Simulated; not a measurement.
# NOCH5, PBE: a self-consistent calculation at fixed positions

Program: an electronic-structure code (development build), plane waves with its own PAW datasets. The system is an isolated atom, molecule or cluster in a periodic box.

## Input

Lengths are in Å, energies in eV and positions fractional. Keys for the starting density, mixing and convergence are left out.

```yaml
crystal:
  lattice:
    - [10.209467, 0.0, 0.0]
    - [0.0, 11.005175, 0.0]
    - [0.0, 0.0, 9.484689]
  atoms:
    - { symbol: "N", position: [0.550877717, 0.513600632, 0.607066934] }
    - { symbol: O, position: [0.489354225, 0.640351568, 0.585346109] }
    - { symbol: C, position: [0.459007661, 0.445442535, 0.49988887] }
    - { symbol: H, position: [0.634961561, 0.527973869, 0.543410489] }
    - { symbol: H, position: [0.53098365, 0.661354936, 0.506018166] }
    - { symbol: H, position: [0.365038439, 0.452026732, 0.532331682] }
    - { symbol: H, position: [0.48084488, 0.469316159, 0.392933066] }
    - { symbol: H, position: [0.502084762, 0.338645064, 0.507476949] }
kpoints:
  mp_grid: { grid: [1, 1, 1], shift: [0.0, 0.0, 0.0] }
magnetization:
  spin_polarized: false
scf:
  occupations: { method: fixed }
  lower_state_search: "off"
hamiltonian:
  pseudopotentials: { kind: paw }
  xc: pbe
basis:
  ecutwfc: 420
```

## Result

- Free energy: -1279.3767 eV per cell, -159.9221 eV per atom (its zero depends on the PAW datasets)
- Valence electrons: 20
- k-points at the start of the run: 1
- Spin: not polarised

Electrons near each atom are the smooth valence density's integral over a sphere (radii in Å: N 1.02, O 0.95, C 1.06, H 0.66). The spheres may overlap, only waves up to 11 Å⁻¹ are summed, and the values aren't ionic charges.

| Atom | Electrons |
|---|---|
| N 1 | 5.09 |
| O 2 | 5.88 |
| C 3 | 4.48 |
| H 4 | 0.91 |
| H 5 | 1.28 |
| H 6 | 0.98 |
| H 7 | 0.91 |
| H 8 | 0.71 |

Long-wave Fourier components of the smooth valence density, as its integral over the cell times exp(-iG·r), in electrons:

| h k l | d, Å | Re | Im |
|---|---|---|---|
| 0 1 0 | 11.005 | -16.0 | 3.38 |
| 1 0 0 | 10.210 | -18.2 | 0.12 |
| 0 0 1 | 9.485 | -16.9 | 6.16 |
| 1 1 0 | 7.485 | 13.9 | -3.62 |
| 1 -1 0 | 7.485 | 15.0 | 3.04 |
| 0 1 1 | 7.185 | 10.7 | -7.36 |
| 0 1 -1 | 7.185 | 16.1 | 2.19 |
| 1 0 1 | 6.949 | 14.5 | -5.47 |
| 1 0 -1 | 6.949 | 16.2 | 5.81 |
| 1 1 1 | 5.876 | -8.06 | 6.89 |
| 1 1 -1 | 5.876 | -15.1 | -1.80 |
| 1 -1 1 | 5.876 | -14.3 | 1.74 |
| 1 -1 -1 | 5.876 | -10.9 | -6.89 |
| 0 2 0 | 5.503 | 7.42 | -3.40 |

This state isn't known to be the ground state.
